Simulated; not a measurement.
# S3SeBi4Cl4, a composed functional: a self-consistent calculation at fixed positions

Program: an electronic-structure code (development build), plane waves with its own PAW datasets. The cell is a crystal's, with a point defect. It was generated, and needn't be a real material.

## Input

Lengths are in Å, energies in eV and positions fractional. Keys for the starting density, mixing and convergence are left out.

```yaml
crystal:
  lattice:
    - [7.665064, 0.00179, 0.005347]
    - [0.000923, 3.886309, 0.006276]
    - [0.006893, 0.015695, 9.887893]
  atoms:
    - { symbol: S, position: [0.806394, 0.211826, 0.951696] }
    - { symbol: S, position: [0.683511, 0.758805, 0.449686] }
    - { symbol: Se, position: [0.330066, 0.232924, 0.563017] }
    - { symbol: S, position: [0.189274, 0.715148, 0.059376] }
    - { symbol: Bi, position: [0.135482, 0.203368, 0.859221] }
    - { symbol: Bi, position: [0.39119, 0.819197, 0.374091] }
    - { symbol: Bi, position: [0.628856, 0.262413, 0.637633] }
    - { symbol: Bi, position: [0.863299, 0.750293, 0.120578] }
    - { symbol: Cl, position: [0.517975, 0.261694, 0.207153] }
    - { symbol: Cl, position: [0.003499, 0.792476, 0.675262] }
    - { symbol: Cl, position: [0.006427, 0.293053, 0.305098] }
    - { symbol: Cl, position: [0.476726, 0.73945, 0.818874] }
kpoints:
  mp_grid: { grid: [3, 5, 2], shift: [0.5, 0.0, 0.5] }
magnetization:
  spin_polarized: false
scf:
  occupations: { method: fermi_dirac }
  lower_state_search: "off"
hamiltonian:
  pseudopotentials: { kind: paw }
  xc:
    exchange: { pbe: { weight: 1.0, kappa: 0.484, mu: 0.2588 } }
    correlation: lda
basis:
  ecutwfc: 420
```

## Result

- Free energy: -62834.0933 eV per cell, -5236.1744 eV per atom (its zero depends on the PAW datasets)
- Energy extrapolated to zero smearing: -62834.0933 eV per cell
- Valence electrons: 122
- k-points at the start of the run: 15
- Spin: not polarised

Electrons near each atom are the smooth valence density's integral over a sphere (radii in Å: S 1.32, Se 1.40, Bi 1.40, Cl 1.28). The spheres may overlap, only waves up to 11 Å⁻¹ are summed, and the values aren't ionic charges.

| Atom | Electrons |
|---|---|
| S 1 | 5.41 |
| S 2 | 5.45 |
| Se 3 | 15.35 |
| S 4 | 5.29 |
| Bi 5 | 12.65 |
| Bi 6 | 12.92 |
| Bi 7 | 12.82 |
| Bi 8 | 12.76 |
| Cl 9 | 6.27 |
| Cl 10 | 6.24 |
| Cl 11 | 6.22 |
| Cl 12 | 6.23 |

Long-wave Fourier components of the smooth valence density, as its integral over the cell times exp(-iG·r), in electrons:

| h k l | d, Å | Re | Im |
|---|---|---|---|
| 0 0 1 | 9.888 | -9.55 | 4.96 |
| 1 0 0 | 7.665 | -7.39 | -7.52 |
| 1 0 1 | 6.062 | 31.8 | 6.89 |
| 1 0 -1 | 6.054 | 20.3 | 9.16 |
| 0 0 2 | 4.944 | 0.99 | -7.17 |
| 1 0 2 | 4.157 | 12.5 | -3.43 |
| 1 0 -2 | 4.152 | -17.7 | -3.86 |
| 0 1 0 | 3.886 | 7.17 | -9.23 |
| 2 0 0 | 3.833 | 2.44 | 7.24 |
| 0 1 1 | 3.621 | 16.1 | 11.1 |
| 0 1 -1 | 3.613 | -20.4 | 7.27 |
| 2 0 1 | 3.575 | 18.3 | -10.0 |
| 2 0 -1 | 3.572 | -18.2 | -2.36 |
| 1 1 0 | 3.467 | -8.79 | 0.17 |

This state isn't known to be the ground state.
